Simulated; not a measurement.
# O3PbTi, HSE06: a self-consistent calculation at fixed positions

Program: an electronic-structure code (development build), plane waves with its own PAW datasets. The cell is strained, with displaced atoms. It was generated, and needn't be a real material.

## Input

Lengths are in Å, energies in eV and positions fractional. Keys for the starting density, mixing and convergence are left out.

```yaml
crystal:
  lattice:
    - [3.96791115, -0.00053204, -0.00768248]
    - [-0.00053204, 3.96804781, 0.00165914]
    - [-0.00813687, 0.00175727, 4.18929287]
  atoms:
    - { symbol: O, position: [0.48409782, 0.013072, 0.61084499] }
    - { symbol: O, position: [0.02155273, 0.49573166, 0.6083478] }
    - { symbol: O, position: [0.51908711, 0.51810741, 0.11600474] }
    - { symbol: Pb, position: [0.00497778, 0.00553882, 0.00087979] }
    - { symbol: Ti, position: [0.48393105, 0.51710837, 0.52538275], spin: 1.0 }
kpoints:
  mp_grid: { grid: [3, 3, 3], shift: [0, 0, 0] }
magnetization:
  spin_polarized: true
scf:
  occupations: { method: fermi_dirac, width: 0.0449 }
hamiltonian:
  pseudopotentials: { kind: paw }
  xc: hse06
basis:
  ecutwfc: 420
```

## Result

The hybrid ran on the mesh above. Its free energy and density were then corrected to a 5×5×4 mesh, by adding the change that a PBE run showed between the two meshes.

- Free energy: -16114.7273 eV per cell, -3222.9455 eV per atom (its zero depends on the PAW datasets)
- Valence electrons: 44
- k-points at the start of the run: 14
- Spin: collinear, with every site's spin moment under 0.01 μB

Electrons near each atom are the smooth valence density's integral over a sphere (radii in Å: O 0.95, Pb 1.40, Ti 1.40). The spheres may overlap, only waves up to 11 Å⁻¹ are summed, and the values aren't ionic charges.

| Atom | Electrons |
|---|---|
| O 1 | 5.72 |
| O 2 | 5.73 |
| O 3 | 5.75 |
| Pb 4 | 11.76 |
| Ti 5 | 12.02 |

Long-wave Fourier components of the smooth valence density, as the integral over the cell of the density times exp(-iG·r), in electrons:

| h k l | d, Å | Re | Im |
|---|---|---|---|
| 0 0 1 | 4.189 | -3.22 | 4.47 |
| 0 1 0 | 3.968 | -4.24 | 0.61 |
| 1 0 0 | 3.968 | -4.27 | -1.77 |
| 1 0 -1 | 2.886 | 9.49 | -0.05 |
| 0 1 1 | 2.882 | 11.2 | 1.61 |
| 0 1 -1 | 2.880 | 10.2 | -2.08 |
| 1 0 1 | 2.875 | 11.7 | 3.39 |
| 1 -1 0 | 2.806 | 9.30 | 1.34 |
| 1 1 0 | 2.805 | 9.21 | -1.08 |
| 1 -1 -1 | 2.335 | 8.54 | 5.16 |
| 1 1 -1 | 2.333 | 9.02 | 5.02 |
| 1 1 1 | 2.329 | 7.40 | -7.46 |
| 1 -1 1 | 2.328 | 8.17 | -7.39 |
| 0 0 2 | 2.095 | 11.0 | -11.2 |

This state isn't known to be the ground state. A hybrid can settle in a wrong state on a partly filled d or f shell, so these values are doubtful.
